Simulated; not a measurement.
# Cs6Al2F12, r2SCAN: a self-consistent calculation at fixed positions

Program: an electronic-structure code (development build), plane waves with its own PAW datasets. The cell is a crystal's, with a point defect. It was generated, and needn't be a real material.

## Input

Lengths are in Å, energies in eV and positions fractional. Keys for the starting density, mixing and convergence are left out.

```yaml
crystal:
  lattice:
    - [-4.353296, 9.117987, 4.687315]
    - [4.70298, 0.166213, 4.704572]
    - [4.748449, 4.696198, 0.120745]
  atoms:
    - { symbol: Cs, position: [0.373442, 0.116404, 0.768814] }
    - { symbol: Cs, position: [0.884563, 0.635147, 0.759415] }
    - { symbol: Cs, position: [0.134172, 0.404212, 0.214642] }
    - { symbol: Cs, position: [0.637768, 0.878622, 0.219108] }
    - { symbol: Cs, position: [0.018704, 0.998809, 0.008617] }
    - { symbol: Cs, position: [0.48733, 0.485582, 0.004028] }
    - { symbol: Al, position: [0.227627, 0.749062, 0.515311] }
    - { symbol: F, position: [0.754512, 0.267968, 0.466187] }
    - { symbol: F, position: [0.164212, 0.888732, 0.652295] }
    - { symbol: F, position: [0.667955, 0.356148, 0.694648] }
    - { symbol: F, position: [0.345085, 0.651898, 0.684167] }
    - { symbol: F, position: [0.835361, 0.140671, 0.702599] }
    - { symbol: F, position: [0.349523, 0.630883, 0.302481] }
    - { symbol: Al, position: [0.845884, 0.18579, 0.292022] }
    - { symbol: F, position: [0.157853, 0.836606, 0.33808] }
    - { symbol: F, position: [0.643902, 0.338034, 0.316286] }
    - { symbol: F, position: [0.349132, 0.048041, 0.317351] }
    - { symbol: F, position: [0.834748, 0.513292, 0.313837] }
    - { symbol: F, position: [0.134258, 0.482955, 0.709557] }
    - { symbol: F, position: [0.654478, 0.936745, 0.719952] }
kpoints:
  mp_grid: { grid: [2, 3, 4], shift: [0.0, 0.5, 0.0] }
magnetization:
  spin_polarized: false
scf:
  occupations: { method: fermi_dirac }
  lower_state_search: "off"
hamiltonian:
  pseudopotentials: { kind: paw }
  xc: r2scan
total_charge: -2
basis:
  ecutwfc: 500
```

## Result

- Free energy: -44906.1144 eV per cell, -2245.3057 eV per atom (its zero depends on the PAW datasets)
- Energy extrapolated to zero smearing: -44906.0264 eV per cell
- Valence electrons: 146
- k-points at the start of the run: 14
- Spin: not polarised

Electrons near each atom are the smooth valence density's integral over a sphere (radii in Å: Cs 1.40, Al 1.40, F 0.96). The spheres may overlap, only waves up to 11 Å⁻¹ are summed, and the values aren't ionic charges.

| Atom | Electrons |
|---|---|
| Cs 1 | 6.70 |
| Cs 2 | 6.74 |
| Cs 3 | 6.73 |
| Cs 4 | 6.71 |
| Cs 5 | 6.80 |
| Cs 6 | 6.78 |
| Al 7 | 7.01 |
| F 8 | 7.01 |
| F 9 | 6.87 |
| F 10 | 6.71 |
| F 11 | 6.79 |
| F 12 | 6.70 |
| F 13 | 6.74 |
| Al 14 | 3.25 |
| F 15 | 6.95 |
| F 16 | 6.74 |
| F 17 | 6.77 |
| F 18 | 6.78 |
| F 19 | 6.85 |
| F 20 | 6.69 |

Long-wave Fourier components of the smooth valence density, as its integral over the cell times exp(-iG·r), in electrons:

| h k l | d, Å | Re | Im |
|---|---|---|---|
| 1 0 0 | 10.486 | -2.26 | 0.37 |
| 0 1 1 | 5.712 | 0.44 | 6.69 |
| 0 1 0 | 5.567 | -4.04 | -1.20 |
| 1 0 1 | 5.559 | -3.62 | 1.81 |
| 1 1 1 | 5.514 | -24.5 | 4.26 |
| 0 0 1 | 5.326 | -19.7 | 3.82 |
| 1 -1 0 | 5.255 | -22.0 | -6.31 |
| 2 0 0 | 5.243 | -24.5 | -5.23 |
| 1 1 0 | 4.638 | 24.2 | 0.00 |
| 1 -1 -1 | 4.633 | 32.0 | 8.87 |
| 2 0 1 | 4.581 | 25.2 | 0.41 |
| 2 1 1 | 4.330 | -5.64 | -5.97 |
| 1 0 -1 | 4.213 | 3.74 | -6.08 |
| 2 -1 0 | 4.139 | 0.51 | -7.52 |

This state isn't known to be the ground state.
